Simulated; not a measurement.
# S2Mo, PBE: a self-consistent calculation at fixed positions

Program: an electronic-structure code (development build), plane waves with its own PAW datasets. The cell is a known structure type with other elements put in, at an estimated volume. It was generated, and needn't be a real material.

## Input

Lengths are in Å, energies in eV and positions fractional. Keys for the starting density, mixing and convergence are left out.

```yaml
crystal:
  lattice:
    - [3.151253, 0.0, 0.0]
    - [-1.575627, 2.72907, 0.0]
    - [-1.575627, 0.90969, 6.187637]
  atoms:
    - { symbol: S, position: [0.7497, 0.2503, 0.249] }
    - { symbol: Mo, position: [0.3333, 0.6667, 0.0] }
    - { symbol: S, position: [0.5833, 0.4167, 0.75] }
kpoints:
  mp_grid: { grid: [7, 7, 3], shift: [0.0, 0.0, 0.5] }
magnetization:
  spin_polarized: false
scf:
  occupations: { method: methfessel_paxton, width: 0.1334 }
  lower_state_search: "off"
hamiltonian:
  pseudopotentials: { kind: paw }
  xc: pbe
basis:
  ecutwfc: 420
```

## Result

- Free energy: -6762.7516 eV per cell, -2254.2505 eV per atom (its zero depends on the PAW datasets)
- Energy extrapolated to zero smearing: -6762.7516 eV per cell
- Valence electrons: 26
- k-points at the start of the run: 44
- Spin: not polarised

Electrons near each atom are the smooth valence density's integral over a sphere (radii in Å: S 1.32, Mo 1.40). The spheres may overlap, only waves up to 11 Å⁻¹ are summed, and the values aren't ionic charges.

| Atom | Electrons |
|---|---|
| S 1 | 5.52 |
| Mo 2 | 13.02 |
| S 3 | 5.51 |

Long-wave Fourier components of the smooth valence density, as its integral over the cell times exp(-iG·r), in electrons:

| h k l | d, Å | Re | Im |
|---|---|---|---|
| 0 0 1 | 6.188 | 11.9 | 0.00 |
| 0 0 2 | 3.094 | 2.50 | -0.03 |
| 0 1 0 | 2.700 | -5.29 | 2.71 |
| 1 0 0 | 2.700 | -5.29 | -2.71 |
| 1 -1 -1 | 2.700 | -5.30 | 2.70 |
| 0 1 1 | 2.618 | -4.29 | 3.95 |
| 1 0 -1 | 2.618 | -4.29 | -3.95 |
| 1 -1 0 | 2.618 | -4.29 | 3.95 |
| 1 0 1 | 2.352 | -2.06 | -6.17 |
| 0 1 -1 | 2.352 | -2.06 | 6.17 |
| 1 -1 -2 | 2.352 | -2.07 | 6.16 |
| 0 1 2 | 2.199 | -1.50 | 6.18 |
| 1 0 -2 | 2.199 | -1.50 | -6.18 |
| 1 -1 1 | 2.199 | -1.50 | 6.18 |

This state isn't known to be the ground state.
